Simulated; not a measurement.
# TmCd2, a composed functional: a self-consistent calculation at fixed positions

Program: an electronic-structure code (development build), plane waves with its own PAW datasets. The cell matches entry 1524584 of the Crystallography Open Database, at 1.036 times its volume per atom.

## Input

Lengths are in Å, energies in eV and positions fractional. Keys for the starting density, mixing and convergence are left out.

```yaml
crystal:
  lattice:
    - [4.93854885, 0.0, 0.0]
    - [-2.46927443, 4.27690474, 0.0]
    - [0.0, 0.0, 3.4539482]
  atoms:
    - { symbol: Tm, position: [0.0, 0.0, 0.0] }
    - { symbol: Cd, position: [0.3333, 0.6667, 0.42] }
    - { symbol: Cd, position: [0.6667, 0.3333, 0.58] }
kpoints:
  mp_grid: { grid: [4, 4, 5], shift: [0.0, 0.0, 0.5] }
magnetization:
  spin_polarized: false
scf:
  occupations: { method: fermi_dirac }
  lower_state_search: "off"
hamiltonian:
  pseudopotentials: { kind: paw }
  xc:
    exchange: { pbe: { weight: 1.0, kappa: 1.039, mu: 0.1518 } }
    correlation: lda
basis:
  ecutwfc: 420
```

## Result

- Free energy: -29415.6415 eV per cell, -9805.2138 eV per atom (its zero depends on the PAW datasets)
- Energy extrapolated to zero smearing: -29415.4459 eV per cell
- Valence electrons: 63
- k-points at the start of the run: 27
- Spin: not polarised

Electrons near each atom are the smooth valence density's integral over a sphere (radii in Å: Tm 1.40, Cd 1.40). The spheres may overlap, only waves up to 11 Å⁻¹ are summed, and the values aren't ionic charges.

| Atom | Electrons |
|---|---|
| Tm 1 | 20.90 |
| Cd 2 | 18.85 |
| Cd 3 | 18.85 |

Long-wave Fourier components of the smooth valence density, as its integral over the cell times exp(-iG·r), in electrons:

| h k l | d, Å | Re | Im |
|---|---|---|---|
| 1 -1 0 | 4.277 | 2.34 | 0.00 |
| 0 1 0 | 4.277 | 2.36 | 0.00 |
| 1 0 0 | 4.277 | 2.36 | 0.00 |
| 0 0 1 | 3.454 | -8.78 | 0.00 |
| 1 -1 1 | 2.687 | 36.1 | 0.00 |
| 1 -1 -1 | 2.687 | 15.3 | 0.00 |
| 0 1 1 | 2.687 | 36.0 | 0.00 |
| 0 1 -1 | 2.687 | 15.3 | 0.00 |
| 1 0 1 | 2.687 | 15.3 | 0.00 |
| 1 0 -1 | 2.687 | 36.0 | 0.00 |
| 1 -2 0 | 2.469 | 37.0 | 0.00 |
| 2 -1 0 | 2.469 | 37.0 | 0.00 |
| 1 1 0 | 2.469 | 37.0 | 0.00 |
| 2 -2 0 | 2.139 | 2.55 | 0.00 |

This state isn't known to be the ground state.
